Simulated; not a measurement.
# Cu2O2, PBE +U: a self-consistent calculation at fixed positions

Program: an electronic-structure code (development build), plane waves with its own PAW datasets. The cell is a known structure type with other elements put in, at an estimated volume. It was generated, and needn't be a real material.

## Input

Lengths are in Å, energies in eV and positions fractional. Keys for the starting density, mixing and convergence are left out.

```yaml
crystal:
  lattice:
    - [4.30588225, 2.15294113, 2.15294113]
    - [2.15294113, 4.30588225, 2.15294113]
    - [2.15294113, 2.15294113, 4.30588225]
  atoms:
    - { symbol: Cu, position: [0.0, 0.0, 0.0], spin: 1.0 }
    - { symbol: Cu, position: [0.5, 0.5, 0.5], spin: 1.0 }
    - { symbol: O, position: [0.25, 0.25, 0.25] }
    - { symbol: O, position: [0.75, 0.75, 0.75] }
kpoints:
  mp_grid: { grid: [7, 7, 7], shift: [0.0, 0.0, 0.0] }
magnetization:
  spin_polarized: true
scf:
  occupations: { method: fermi_dirac }
hamiltonian:
  pseudopotentials: { kind: paw }
  xc: pbe
  hubbard:
    projectors: all-electron-ortho-atomic
    sites: [{ species: Cu, l: d, u_eff: 2.23 }]
basis:
  ecutwfc: 420
```

## Result

- Free energy: -14380.8222 eV per cell, -3595.2055 eV per atom (its zero depends on the PAW datasets)
- Energy extrapolated to zero smearing: -14380.7751 eV per cell
- Valence electrons: 50
- k-points at the start of the run: 44
- Spin: collinear
- Total spin moment of the cell: about 0.9 μB

Electrons near each atom are the smooth valence density's integral over a sphere (radii in Å: Cu 1.40, O 0.95). The spheres may overlap, only waves up to 11 Å⁻¹ are summed, and the values aren't ionic charges. The spin moments are the program's own, from other spheres that don't overlap.

| Atom | Electrons | Spin moment, μB |
|---|---|---|
| Cu 1 | 18.59 | 0.28 |
| Cu 2 | 18.59 | 0.28 |
| O 3 | 5.62 | 0.18 |
| O 4 | 5.62 | 0.18 |

Long-wave Fourier components of the smooth valence density, as its integral over the cell times exp(-iG·r), in electrons:

| h k l | d, Å | Re | Im |
|---|---|---|---|
| 2 2 2 | 2.486 | 18.8 | 0.00 |
| 0 1 1 | 2.486 | 18.8 | 0.00 |
| 1 0 1 | 2.486 | 18.8 | 0.00 |
| 1 1 0 | 2.486 | 18.8 | 0.00 |
| 2 1 1 | 2.153 | 30.6 | 0.00 |
| 1 1 2 | 2.153 | 30.6 | 0.00 |
| 1 2 1 | 2.153 | 30.6 | 0.00 |
| 3 2 3 | 1.522 | 21.3 | 0.00 |
| 3 3 2 | 1.522 | 21.3 | 0.00 |
| 2 3 3 | 1.522 | 21.3 | 0.00 |
| 1 0 -1 | 1.522 | 21.3 | 0.00 |
| 1 -1 0 | 1.522 | 21.3 | 0.00 |
| 0 1 -1 | 1.522 | 21.3 | 0.00 |
| 4 3 3 | 1.298 | 11.8 | 0.00 |

This state isn't known to be the ground state.
